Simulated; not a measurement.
# Ni2TiGa, PBE: a self-consistent calculation at fixed positions

Program: an electronic-structure code (development build), plane waves with its own PAW datasets. The cell is strained, with displaced atoms. It was generated, and needn't be a real material.

## Input

Lengths are in Å, energies in eV and positions fractional. Keys for the starting density, mixing and convergence are left out.

```yaml
crystal:
  lattice:
    - [-0.04122, 2.940109, 2.950366]
    - [2.912376, -0.004793, 2.913938]
    - [2.946173, 2.937479, -0.03859]
  atoms:
    - { symbol: Ni, position: [0.229166, 0.280503, 0.239721] }
    - { symbol: Ni, position: [0.760013, 0.792956, 0.727965] }
    - { symbol: Ti, position: [0.533791, 0.458707, 0.522677] }
    - { symbol: Ga, position: [0.938217, 0.047318, 0.997998] }
kpoints:
  mp_grid: { grid: [5, 5, 5], shift: [0.5, 0.0, 0.5] }
magnetization:
  spin_polarized: false
scf:
  occupations: { method: fermi_dirac, width: 0.0184 }
  lower_state_search: "off"
hamiltonian:
  pseudopotentials: { kind: paw }
  xc: pbe
basis:
  ecutwfc: 420
```

## Result

- Free energy: -17963.7241 eV per cell, -4490.9310 eV per atom (its zero depends on the PAW datasets)
- Energy extrapolated to zero smearing: -17963.7229 eV per cell
- Valence electrons: 61
- k-points at the start of the run: 63
- Spin: not polarised

Electrons near each atom are the smooth valence density's integral over a sphere (radii in Å: Ni 1.38, Ti 1.40, Ga 1.40). The spheres may overlap, only waves up to 11 Å⁻¹ are summed, and the values aren't ionic charges.

| Atom | Electrons |
|---|---|
| Ni 1 | 17.97 |
| Ni 2 | 17.98 |
| Ti 3 | 11.22 |
| Ga 4 | 12.54 |

Long-wave Fourier components of the smooth valence density, as the integral over the cell of the density times exp(-iG·r), in electrons:

| h k l | d, Å | Re | Im |
|---|---|---|---|
| 1 0 0 | 3.434 | 3.96 | 5.51 |
| 0 0 1 | 3.430 | 0.71 | 1.17 |
| 0 1 0 | 3.378 | 2.66 | -5.18 |
| 1 1 1 | 3.371 | -1.15 | 2.04 |
| 1 1 0 | 2.951 | -10.1 | 6.44 |
| 0 1 1 | 2.949 | -11.0 | 1.82 |
| 1 0 1 | 2.941 | -11.7 | -2.66 |
| 1 0 -1 | 2.113 | 33.4 | 0.82 |
| 1 -1 0 | 2.085 | 30.8 | 7.90 |
| 0 1 -1 | 2.084 | 31.8 | -7.25 |
| 2 1 1 | 2.082 | 32.2 | 0.54 |
| 1 1 2 | 2.080 | 33.5 | -0.23 |
| 1 2 1 | 2.060 | 31.9 | -7.36 |
| 1 -1 -1 | 1.792 | -0.70 | 4.99 |

This state isn't known to be the ground state. Spin polarisation was switched off, and a magnetic state may lie much lower.
